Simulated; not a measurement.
# ClCd3, PBE: a self-consistent calculation at fixed positions

Program: an electronic-structure code (development build), plane waves with its own PAW datasets. The system is an isolated atom, molecule or cluster in a periodic box.

## Input

Lengths are in Å, energies in eV and positions fractional. Keys for the starting density, mixing and convergence are left out.

```yaml
crystal:
  lattice:
    - [11.540089, 0.0, 0.0]
    - [0.0, 10.31587, 0.0]
    - [0.0, 0.0, 11.928193]
  atoms:
    - { symbol: Cl, position: [0.46244486, 0.416880552, 0.535483865], spin: 0.25 }
    - { symbol: Cd, position: [0.657491507, 0.554276473, 0.55892909], spin: 0.25 }
    - { symbol: Cd, position: [0.413769795, 0.512706738, 0.346773595], spin: 0.25 }
    - { symbol: Cd, position: [0.342508493, 0.583119448, 0.653226405], spin: 0.25 }
kpoints:
  mp_grid: { grid: [1, 1, 1], shift: [0.0, 0.0, 0.0] }
magnetization:
  spin_polarized: true
scf:
  occupations: { method: gaussian, width: 0.0839 }
hamiltonian:
  pseudopotentials: { kind: paw }
  xc: pbe
basis:
  ecutwfc: 420
```

## Result

- Free energy: -25840.8271 eV per cell, -6460.2068 eV per atom (its zero depends on the PAW datasets)
- Energy extrapolated to zero smearing: -25840.8048 eV per cell
- Valence electrons: 67
- k-points at the start of the run: 1
- Spin: collinear
- Total spin moment of the cell: about 1.0 μB

Electrons near each atom are the smooth valence density's integral over a sphere (radii in Å: Cl 1.28, Cd 1.40). The spheres may overlap, only waves up to 11 Å⁻¹ are summed, and the values aren't ionic charges. The spin moments are the program's own, from other spheres that don't overlap.

| Atom | Electrons | Spin moment, μB |
|---|---|---|
| Cl 1 | 6.22 | 0.12 |
| Cd 2 | 18.60 | 0.07 |
| Cd 3 | 18.60 | 0.09 |
| Cd 4 | 18.59 | 0.08 |

Long-wave Fourier components of the smooth valence density, as its integral over the cell times exp(-iG·r), in electrons:

| h k l | d, Å | Re | Im |
|---|---|---|---|
| 0 0 1 | 11.928 | -46.8 | 8.55 |
| 1 0 0 | 11.540 | -44.3 | -11.5 |
| 0 1 0 | 10.316 | -59.5 | 14.3 |
| 1 0 1 | 8.294 | 30.4 | 0.90 |
| 1 0 -1 | 8.294 | 31.2 | 1.65 |
| 0 1 1 | 7.803 | 33.6 | -14.4 |
| 0 1 -1 | 7.803 | 49.5 | -3.28 |
| 1 1 0 | 7.691 | 42.2 | 2.97 |
| 1 -1 0 | 7.691 | 37.1 | 16.3 |
| 1 1 1 | 6.464 | -21.3 | 5.52 |
| 1 1 -1 | 6.464 | -32.0 | 0.56 |
| 1 -1 1 | 6.464 | -29.9 | -9.07 |
| 1 -1 -1 | 6.464 | -26.3 | 0.34 |
| 0 0 2 | 5.964 | 6.12 | -14.7 |

This state isn't known to be the ground state.
